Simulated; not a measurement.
# O4Yb2H2TlI, r2SCAN: a self-consistent calculation at fixed positions

Program: an electronic-structure code (development build), plane waves with its own PAW datasets. The cell is a stack of two films. It was generated, and needn't be a real material.

## Input

Lengths are in Å, energies in eV and positions fractional. Keys for the starting density, mixing and convergence are left out.

```yaml
crystal:
  lattice:
    - [3.792747, 0.03843, -0.002626]
    - [-0.049745, -4.957296, -0.022867]
    - [-0.005957, 0.040068, 8.717292]
  atoms:
    - { symbol: O, position: [0.628012, 0.956291, 0.429069] }
    - { symbol: O, position: [0.135162, 0.934528, 0.176564] }
    - { symbol: Yb, position: [0.630575, 0.673222, 0.228461] }
    - { symbol: Yb, position: [0.127357, 0.224338, 0.388645] }
    - { symbol: O, position: [0.63156, 0.453726, 0.436524] }
    - { symbol: O, position: [0.110381, 0.444564, 0.164181] }
    - { symbol: H, position: [0.633019, 0.155653, 0.057084] }
    - { symbol: H, position: [0.138763, 0.985583, 0.065057] }
    - { symbol: Tl, position: [0.899998, 0.934866, 0.654636] }
    - { symbol: I, position: [0.400371, 0.417237, 0.868872] }
kpoints:
  mp_grid: { grid: [5, 4, 2], shift: [0.5, 0.5, 0.0] }
magnetization:
  spin_polarized: false
scf:
  occupations: { method: fermi_dirac }
  lower_state_search: standard
hamiltonian:
  pseudopotentials: { kind: paw }
  xc: r2scan
basis:
  ecutwfc: 500
```

## Result

- Free energy: -48907.7259 eV per cell, -4890.7726 eV per atom (its zero depends on the PAW datasets)
- Energy extrapolated to zero smearing: -48907.5424 eV per cell
- Valence electrons: 104
- k-points at the start of the run: 20
- Spin: not polarised

Electrons near each atom are the smooth valence density's integral over a sphere (radii in Å: O 0.95, Yb 1.40, H 0.66, Tl 1.40, I 1.40). The spheres may overlap, only waves up to 11 Å⁻¹ are summed, and the values aren't ionic charges.

| Atom | Electrons |
|---|---|
| O 1 | 5.67 |
| O 2 | 5.84 |
| Yb 3 | 22.24 |
| Yb 4 | 22.20 |
| O 5 | 5.67 |
| O 6 | 5.64 |
| H 7 | 0.45 |
| H 8 | 0.95 |
| Tl 9 | 11.26 |
| I 10 | 14.99 |

Long-wave Fourier components of the smooth valence density, as its integral over the cell times exp(-iG·r), in electrons:

| h k l | d, Å | Re | Im |
|---|---|---|---|
| 0 0 1 | 8.717 | -13.6 | -31.3 |
| 0 1 0 | 4.956 | -7.96 | -5.35 |
| 0 0 2 | 4.359 | -17.5 | 16.3 |
| 0 1 -1 | 4.326 | -21.9 | 5.03 |
| 0 1 1 | 4.292 | -8.78 | 15.1 |
| 1 0 0 | 3.792 | -2.33 | -1.33 |
| 1 0 -1 | 3.479 | -13.9 | -4.71 |
| 1 0 1 | 3.475 | -8.74 | -6.24 |
| 0 1 -2 | 3.288 | -22.7 | -8.30 |
| 0 1 2 | 3.258 | 34.8 | -29.8 |
| 1 -1 0 | 3.042 | 45.1 | 15.3 |
| 1 1 0 | 2.983 | -7.12 | -13.8 |
| 0 0 3 | 2.906 | -10.6 | -0.41 |
| 1 -1 1 | 2.876 | 1.95 | -17.0 |

This state isn't known to be the ground state.
